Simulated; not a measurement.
# YRu2Si2, r2SCAN: a self-consistent calculation at fixed positions

Program: an electronic-structure code (development build), plane waves with its own PAW datasets. The cell is strained, with displaced atoms. It was generated, and needn't be a real material.

## Input

Lengths are in Å, energies in eV and positions fractional. Keys for the starting density, mixing and convergence are left out.

```yaml
crystal:
  lattice:
    - [-0.000166, 4.170262, 1.8e-05]
    - [4.181056, -0.000166, 0.000713]
    - [2.089627, 2.085027, -4.783321]
  atoms:
    - { symbol: "Y", position: [0.99441, 0.992856, 0.004669] }
    - { symbol: Ru, position: [0.762108, 0.260156, 0.512707] }
    - { symbol: Ru, position: [0.261564, 0.753476, 0.514118] }
    - { symbol: Si, position: [0.387019, 0.364441, 0.251905] }
    - { symbol: Si, position: [0.609281, 0.61309, 0.749304] }
kpoints:
  mp_grid: { grid: [5, 5, 4], shift: [0.0, 0.0, 0.0] }
magnetization:
  spin_polarized: false
scf:
  occupations: { method: fermi_dirac }
  lower_state_search: "off"
hamiltonian:
  pseudopotentials: { kind: paw }
  xc: r2scan
basis:
  ecutwfc: 500
```

## Result

- Free energy: -16923.8198 eV per cell, -3384.7640 eV per atom (its zero depends on the PAW datasets)
- Energy extrapolated to zero smearing: -16923.7797 eV per cell
- Valence electrons: 51
- k-points at the start of the run: 51
- Spin: not polarised

Electrons near each atom are the smooth valence density's integral over a sphere (radii in Å: Y 1.40, Ru 1.40, Si 1.40). The spheres may overlap, only waves up to 11 Å⁻¹ are summed, and the values aren't ionic charges.

| Atom | Electrons |
|---|---|
| Y 1 | 8.81 |
| Ru 2 | 15.46 |
| Ru 3 | 15.48 |
| Si 4 | 3.87 |
| Si 5 | 4.12 |

Long-wave Fourier components of the smooth valence density, as its integral over the cell times exp(-iG·r), in electrons:

| h k l | d, Å | Re | Im |
|---|---|---|---|
| 0 0 1 | 4.784 | -18.2 | 1.98 |
| 0 1 0 | 3.832 | 3.53 | 0.14 |
| 0 1 1 | 3.831 | 4.46 | -0.12 |
| 1 0 0 | 3.823 | 3.84 | 0.21 |
| 1 0 1 | 3.823 | 4.37 | 0.02 |
| 1 -1 0 | 2.953 | -11.9 | 0.43 |
| 1 1 1 | 2.953 | -11.5 | 4.33 |
| 0 1 -1 | 2.536 | 5.44 | 0.40 |
| 0 1 2 | 2.535 | 4.84 | 0.04 |
| 1 0 -1 | 2.533 | 4.85 | 0.29 |
| 1 0 2 | 2.533 | 4.98 | -0.06 |
| 1 -1 1 | 2.513 | 19.9 | -2.00 |
| 1 1 0 | 2.513 | 20.1 | -1.58 |
| 1 -1 -1 | 2.512 | 20.2 | 0.92 |

This state isn't known to be the ground state.
